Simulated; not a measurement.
# Ho4In2Ge5, PBE: a self-consistent calculation at fixed positions

Program: an electronic-structure code (development build), plane waves with its own PAW datasets. The cell is a crystal's, with a point defect. It was generated, and needn't be a real material.

## Input

Lengths are in Å, energies in eV and positions fractional. Keys for the starting density, mixing and convergence are left out.

```yaml
crystal:
  lattice:
    - [7.5803, -0.001563, 0.010232]
    - [-0.001563, 7.596957, -0.01162]
    - [0.005866, -0.006662, 4.353888]
  atoms:
    - { symbol: Ho, position: [0.18284, 0.676627, 0.503114] }
    - { symbol: Ho, position: [0.342579, 0.17357, 0.489422] }
    - { symbol: Ho, position: [0.826158, 0.316369, 0.482449] }
    - { symbol: Ho, position: [0.683808, 0.846711, 0.481613] }
    - { symbol: In, position: [0.008286, 0.007556, 0.006217] }
    - { symbol: In, position: [0.489084, 0.493149, 0.025337] }
    - { symbol: Ge, position: [0.387999, 0.868636, 0.016125] }
    - { symbol: Ge, position: [0.111488, 0.373532, 0.992258] }
    - { symbol: Ge, position: [0.607367, 0.122115, 0.001523] }
    - { symbol: Ge, position: [0.873299, 0.621786, 0.994181] }
    - { symbol: Ge, position: [0.453038, 0.464748, 0.560547] }
kpoints:
  mp_grid: { grid: [3, 3, 4], shift: [0.5, 0.5, 0.5] }
magnetization:
  spin_polarized: false
scf:
  occupations: { method: fermi_dirac }
  lower_state_search: "off"
hamiltonian:
  pseudopotentials: { kind: paw }
  xc: pbe
basis:
  ecutwfc: 420
```

## Result

- Free energy: -77940.6111 eV per cell, -7085.5101 eV per atom (its zero depends on the PAW datasets)
- Energy extrapolated to zero smearing: -77939.2880 eV per cell
- Valence electrons: 180
- k-points at the start of the run: 18
- Spin: not polarised

Electrons near each atom are the smooth valence density's integral over a sphere (radii in Å: Ho 1.40, In 1.40, Ge 1.40). The spheres may overlap, only waves up to 11 Å⁻¹ are summed, and the values aren't ionic charges.

| Atom | Electrons |
|---|---|
| Ho 1 | 19.01 |
| Ho 2 | 19.15 |
| Ho 3 | 18.95 |
| Ho 4 | 18.93 |
| In 5 | 11.42 |
| In 6 | 12.05 |
| Ge 7 | 12.99 |
| Ge 8 | 12.96 |
| Ge 9 | 13.04 |
| Ge 10 | 12.91 |
| Ge 11 | 14.01 |

Long-wave Fourier components of the smooth valence density, as its integral over the cell times exp(-iG·r), in electrons:

| h k l | d, Å | Re | Im |
|---|---|---|---|
| 0 1 0 | 7.597 | -9.52 | -5.33 |
| 1 0 0 | 7.580 | -15.2 | -3.57 |
| 1 -1 0 | 5.367 | -9.50 | 2.87 |
| 1 1 0 | 5.365 | -7.43 | 9.69 |
| 0 0 1 | 4.354 | -11.6 | -2.46 |
| 0 2 0 | 3.799 | -6.65 | 5.56 |
| 2 0 0 | 3.790 | -3.18 | 10.6 |
| 0 1 -1 | 3.783 | 6.66 | 8.30 |
| 1 0 1 | 3.780 | 13.4 | 1.23 |
| 0 1 1 | 3.772 | 7.38 | -2.40 |
| 1 0 -1 | 3.771 | 7.31 | 2.42 |
| 1 -2 0 | 3.397 | 4.39 | 2.78 |
| 1 2 0 | 3.395 | -24.1 | -4.48 |
| 2 -1 0 | 3.392 | -20.9 | 0.08 |

This state isn't known to be the ground state.
